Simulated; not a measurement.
# Pb2Ga4O8, PBE: a self-consistent calculation at fixed positions

Program: an electronic-structure code (development build), plane waves with its own PAW datasets. The cell is strained, with displaced atoms. It was generated, and needn't be a real material.

## Input

Lengths are in Å, energies in eV and positions fractional. Keys for the starting density, mixing and convergence are left out.

```yaml
crystal:
  lattice:
    - [-8.444978, -0.027775, 0.266453]
    - [-0.162202, 0.024775, 5.371651]
    - [-0.065839, 4.663302, 2.70819]
  atoms:
    - { symbol: Pb, position: [0.743963, 0.972506, 0.046467] }
    - { symbol: Pb, position: [0.250987, 0.03469, 0.943078] }
    - { symbol: Ga, position: [0.943078, 0.283708, 0.336908] }
    - { symbol: Ga, position: [0.052807, 0.623752, 0.640724] }
    - { symbol: Ga, position: [0.545376, 0.297046, 0.34439] }
    - { symbol: Ga, position: [0.453774, 0.6245, 0.660844] }
    - { symbol: O, position: [0.942899, 0.636537, 0.359572] }
    - { symbol: O, position: [0.057166, 0.000616, 0.630778] }
    - { symbol: O, position: [0.557689, 0.624766, 0.357329] }
    - { symbol: O, position: [0.438404, 0.987558, 0.639622] }
    - { symbol: O, position: [0.011108, 0.345192, 0.988647] }
    - { symbol: O, position: [0.505782, 0.320096, 0.985759] }
    - { symbol: O, position: [0.75059, 0.141688, 0.362682] }
    - { symbol: O, position: [0.255158, 0.507518, 0.611112] }
kpoints:
  mp_grid: { grid: [2, 4, 4], shift: [0.5, 0.5, 0.5] }
magnetization:
  spin_polarized: false
scf:
  occupations: { method: fermi_dirac }
  lower_state_search: "off"
hamiltonian:
  pseudopotentials: { kind: paw }
  xc: pbe
basis:
  ecutwfc: 420
```

## Result

- Free energy: -43486.7259 eV per cell, -3106.1947 eV per atom (its zero depends on the PAW datasets)
- Energy extrapolated to zero smearing: -43486.7259 eV per cell
- Valence electrons: 128
- k-points at the start of the run: 16
- Spin: not polarised

Electrons near each atom are the smooth valence density's integral over a sphere (radii in Å: Pb 1.40, Ga 1.40, O 0.95). The spheres may overlap, only waves up to 11 Å⁻¹ are summed, and the values aren't ionic charges.

| Atom | Electrons |
|---|---|
| Pb 1 | 11.88 |
| Pb 2 | 11.91 |
| Ga 3 | 13.41 |
| Ga 4 | 13.61 |
| Ga 5 | 13.19 |
| Ga 6 | 13.48 |
| O 7 | 5.73 |
| O 8 | 5.70 |
| O 9 | 5.75 |
| O 10 | 5.70 |
| O 11 | 5.79 |
| O 12 | 5.78 |
| O 13 | 5.76 |
| O 14 | 5.76 |

Long-wave Fourier components of the smooth valence density, as the integral over the cell of the density times exp(-iG·r), in electrons:

| h k l | d, Å | Re | Im |
|---|---|---|---|
| 1 0 0 | 8.433 | -1.03 | -0.14 |
| 0 1 1 | 4.666 | -0.03 | -9.93 |
| 0 0 1 | 4.651 | -15.4 | -0.07 |
| 0 1 0 | 4.627 | -4.25 | -11.1 |
| 2 0 0 | 4.216 | 29.6 | -0.67 |
| 1 1 1 | 4.173 | -10.7 | -7.03 |
| 1 1 0 | 4.157 | 9.00 | 5.40 |
| 1 0 -1 | 4.085 | -30.6 | 2.12 |
| 1 0 1 | 4.060 | 28.5 | -0.10 |
| 1 -1 -1 | 3.999 | 8.96 | -5.25 |
| 1 -1 0 | 3.963 | -8.34 | 5.10 |
| 2 1 1 | 3.210 | -30.1 | -5.88 |
| 2 1 0 | 3.208 | -30.4 | -1.83 |
| 2 0 -1 | 3.135 | -24.7 | -1.49 |

This state isn't known to be the ground state.
